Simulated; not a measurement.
# Ti2N2Br2Cu, PBE +U: a self-consistent calculation at fixed positions

Program: an electronic-structure code (development build), plane waves with its own PAW datasets. The cell is a crystal's, with a point defect. It was generated, and needn't be a real material.

## Input

Lengths are in Å, energies in eV and positions fractional. Keys for the starting density, mixing and convergence are left out.

```yaml
crystal:
  lattice:
    - [4.127831, -0.099449, 0.000419]
    - [-0.084811, 3.614432, 0.023914]
    - [0.00089, 0.059495, 9.041531]
  atoms:
    - { symbol: Ti, position: [0.004263, 0.513839, 0.083539], spin: 1.0 }
    - { symbol: Ti, position: [0.490828, 0.00839, 0.920847], spin: 1.0 }
    - { symbol: "N", position: [0.018016, 0.024169, 0.946173] }
    - { symbol: "N", position: [0.512099, 0.50674, 0.045942] }
    - { symbol: Br, position: [0.957376, 0.01676, 0.330337] }
    - { symbol: Br, position: [0.526149, 0.478864, 0.688586] }
    - { symbol: Cu, position: [0.935793, 0.431139, 0.524936], spin: 1.0 }
kpoints:
  mp_grid: { grid: [5, 5, 2], shift: [0.5, 0.0, 0.5] }
magnetization:
  spin_polarized: true
scf:
  occupations: { method: fermi_dirac }
hamiltonian:
  pseudopotentials: { kind: paw }
  xc: pbe
  hubbard:
    sites:
      - { species: Cu, l: d, u_eff: 4.77 }
      - { species: Ti, l: d, u_eff: 6.15 }
    projectors: all-electron-ortho-atomic
basis:
  ecutwfc: 420
```

## Result

- Free energy: -17955.0163 eV per cell, -2565.0023 eV per atom (its zero depends on the PAW datasets)
- Energy extrapolated to zero smearing: -17955.0162 eV per cell
- Valence electrons: 67
- k-points at the start of the run: 25
- Spin: collinear
- Total spin moment of the cell: about 1.0 μB

Electrons near each atom are the smooth valence density's integral over a sphere (radii in Å: Ti 1.40, N 1.02, Br 1.40, Cu 1.40). The spheres may overlap, only waves up to 11 Å⁻¹ are summed, and the values aren't ionic charges. The spin moments are the program's own, from other spheres that don't overlap.

| Atom | Electrons | Spin moment, μB |
|---|---|---|
| Ti 1 | 10.92 | 0.74 |
| Ti 2 | 10.98 | 0.06 |
| N 3 | 4.90 | -0.07 |
| N 4 | 4.93 | -0.05 |
| Br 5 | 6.18 | 0.00 |
| Br 6 | 6.19 | 0.00 |
| Cu 7 | 18.49 | 0.00 |

Long-wave Fourier components of the smooth valence density, as its integral over the cell times exp(-iG·r), in electrons:

| h k l | d, Å | Re | Im |
|---|---|---|---|
| 0 0 1 | 9.041 | 5.05 | 3.11 |
| 0 0 2 | 4.521 | 26.6 | -4.26 |
| 1 0 0 | 4.124 | 15.0 | 7.38 |
| 1 0 1 | 3.753 | -15.1 | -17.8 |
| 1 0 -1 | 3.751 | -14.5 | 2.46 |
| 0 1 0 | 3.611 | -14.3 | -7.68 |
| 0 1 1 | 3.369 | 15.1 | 8.06 |
| 0 1 -1 | 3.338 | 11.3 | 4.95 |
| 1 0 2 | 3.048 | 15.0 | -3.56 |
| 1 0 -2 | 3.046 | 10.9 | 12.2 |
| 0 0 3 | 3.014 | -2.61 | 5.91 |
| 0 1 2 | 2.840 | -12.4 | 18.0 |
| 0 1 -2 | 2.803 | -11.1 | -28.6 |
| 1 -1 0 | 2.783 | -16.3 | -0.59 |

This state isn't known to be the ground state.
